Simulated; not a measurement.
# GaCH3S3, r2SCANh: a self-consistent calculation at fixed positions

Program: an electronic-structure code (development build), plane waves with its own PAW datasets. The system is an isolated atom, molecule or cluster in a periodic box.

## Input

Lengths are in Å, energies in eV and positions fractional. Keys for the starting density, mixing and convergence are left out.

```yaml
crystal:
  lattice:
    - [12.038039, 0.0, 0.0]
    - [0.0, 12.038039, 0.0]
    - [0.0, 0.0, 12.038039]
  atoms:
    - { symbol: Ga, position: [0.5, 0.5, 0.5] }
    - { symbol: C, position: [0.589851159, 0.589851159, 0.589851159] }
    - { symbol: H, position: [0.572207937, 0.572207937, 0.676891768] }
    - { symbol: H, position: [0.676891768, 0.572207937, 0.572207937] }
    - { symbol: H, position: [0.572207937, 0.676891768, 0.572207937] }
    - { symbol: S, position: [0.593950898, 0.406049102, 0.406049102] }
    - { symbol: S, position: [0.406049102, 0.593950898, 0.406049102] }
    - { symbol: S, position: [0.406049102, 0.406049102, 0.593950898] }
kpoints:
  mp_grid: { grid: [1, 1, 1], shift: [0, 0, 0] }
magnetization:
  spin_polarized: false
scf:
  occupations: { method: fermi_dirac, width: 0.0369 }
hamiltonian:
  pseudopotentials: { kind: paw }
  xc: r2scanh
basis:
  ecutwfc: 500
```

## Result

- Free energy: -6798.7166 eV per cell, -849.8396 eV per atom (its zero depends on the PAW datasets)
- Valence electrons: 38
- k-points at the start of the run: 1
- Spin: not polarised

Electrons near each atom are the smooth valence density's integral over a sphere (radii in Å: Ga 1.40, C 1.06, H 0.66, S 1.32). The spheres may overlap, only waves up to 11 Å⁻¹ are summed, and the values aren't ionic charges.

| Atom | Electrons |
|---|---|
| Ga 1 | 13.93 |
| C 2 | 4.42 |
| H 3 | 0.87 |
| H 4 | 0.87 |
| H 5 | 0.87 |
| S 6 | 5.28 |
| S 7 | 5.28 |
| S 8 | 5.28 |

Long-wave Fourier components of the smooth valence density, as its integral over the cell times exp(-iG·r), in electrons:

| h k l | d, Å | Re | Im |
|---|---|---|---|
| 0 0 1 | 12.038 | -32.2 | 0.47 |
| 0 1 0 | 12.038 | -32.2 | 0.47 |
| 1 0 0 | 12.038 | -32.2 | 0.47 |
| 0 1 1 | 8.512 | 27.3 | -0.84 |
| 0 1 -1 | 8.512 | 27.8 | 0.00 |
| 1 0 1 | 8.512 | 27.3 | -0.84 |
| 1 0 -1 | 8.512 | 27.8 | 0.00 |
| 1 1 0 | 8.512 | 27.3 | -0.84 |
| 1 -1 0 | 8.512 | 27.8 | 0.00 |
| 1 1 1 | 6.950 | -23.3 | -2.64 |
| 1 1 -1 | 6.950 | -24.1 | 4.05 |
| 1 -1 1 | 6.950 | -24.1 | 4.05 |
| 1 -1 -1 | 6.950 | -24.1 | -4.05 |
| 0 0 2 | 6.019 | 19.2 | -0.61 |

This state isn't known to be the ground state.
